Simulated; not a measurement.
# O4ClBi2Dy, r2SCAN +U: a self-consistent calculation at fixed positions

Program: an electronic-structure code (development build), plane waves with its own PAW datasets. The cell is strained, with displaced atoms. It was generated, and needn't be a real material.

## Input

Lengths are in Å, energies in eV and positions fractional. Keys for the starting density, mixing and convergence are left out.

```yaml
crystal:
  lattice:
    - [3.785483, 0.027438, -0.02456]
    - [0.027438, 3.861984, 0.071369]
    - [-0.056651, 0.164622, 9.181282]
  atoms:
    - { symbol: O, position: [0.513365, 0.989882, 0.850262] }
    - { symbol: O, position: [0.015857, 0.513566, 0.839869] }
    - { symbol: O, position: [0.505474, 0.010352, 0.163045] }
    - { symbol: O, position: [0.9818, 0.508036, 0.161656] }
    - { symbol: Cl, position: [0.032572, 0.970314, 0.505897] }
    - { symbol: Bi, position: [0.503178, 0.513945, 0.726284] }
    - { symbol: Bi, position: [0.495495, 0.500211, 0.282892] }
    - { symbol: Dy, position: [0.006092, 0.986312, 0.007643], spin: 5.0 }
kpoints:
  mp_grid: { grid: [5, 5, 2], shift: [0.5, 0.0, 0.0] }
magnetization:
  spin_polarized: true
scf:
  occupations: { method: fermi_dirac, width: 0.1247 }
hamiltonian:
  pseudopotentials: { kind: paw }
  xc: r2scan
  hubbard: { projectors: atomic, sites: [{ species: Dy, l: f, u_eff: 3.87 }] }
basis:
  ecutwfc: 500
```

## Result

- Free energy: -38804.8470 eV per cell, -4850.6059 eV per atom (its zero depends on the PAW datasets)
- Energy extrapolated to zero smearing: -38804.8470 eV per cell
- Valence electrons: 81
- k-points at the start of the run: 26
- Spin: collinear
- Total spin moment of the cell: about 5.0 μB

Electrons near each atom are the smooth valence density's integral over a sphere (radii in Å: O 0.95, Cl 1.28, Bi 1.40, Dy 1.40). The spheres may overlap, only waves up to 11 Å⁻¹ are summed, and the values aren't ionic charges. The spin moments are the program's own, from other spheres that don't overlap.

| Atom | Electrons | Spin moment, μB |
|---|---|---|
| O 1 | 5.74 | -0.01 |
| O 2 | 5.76 | -0.01 |
| O 3 | 5.75 | -0.01 |
| O 4 | 5.77 | -0.01 |
| Cl 5 | 6.21 | 0.00 |
| Bi 6 | 12.78 | 0.00 |
| Bi 7 | 12.75 | 0.00 |
| Dy 8 | 17.72 | 4.94 |

Eigenvalues of the Hubbard occupation matrices (spin up; spin down):

- Dy 8 4f: 1.00 1.00 1.00 1.00 1.00 1.00 1.00; 0.01 0.01 0.01 0.01 0.04 1.00 1.00

Long-wave Fourier components of the smooth valence density, as its integral over the cell times exp(-iG·r), in electrons:

| h k l | d, Å | Re | Im |
|---|---|---|---|
| 0 0 1 | 9.176 | 20.0 | -0.79 |
| 0 0 2 | 4.588 | -8.22 | -0.33 |
| 0 1 0 | 3.860 | -0.19 | 3.67 |
| 1 0 0 | 3.785 | -0.21 | -0.89 |
| 0 1 1 | 3.605 | 11.9 | -0.15 |
| 1 0 -1 | 3.515 | 12.4 | 1.12 |
| 0 1 -1 | 3.512 | 14.6 | 1.43 |
| 1 0 1 | 3.483 | 12.9 | 0.35 |
| 0 0 3 | 3.059 | -1.05 | -0.86 |
| 0 1 2 | 3.008 | 30.7 | -1.18 |
| 1 0 -2 | 2.939 | 28.8 | 1.14 |
| 0 1 -2 | 2.902 | 30.3 | 2.79 |
| 1 0 2 | 2.901 | 29.8 | -3.78 |
| 1 1 0 | 2.723 | 11.7 | 0.97 |

This state isn't known to be the ground state. An open f shell has many self-consistent states, and a run often ends in a higher one.
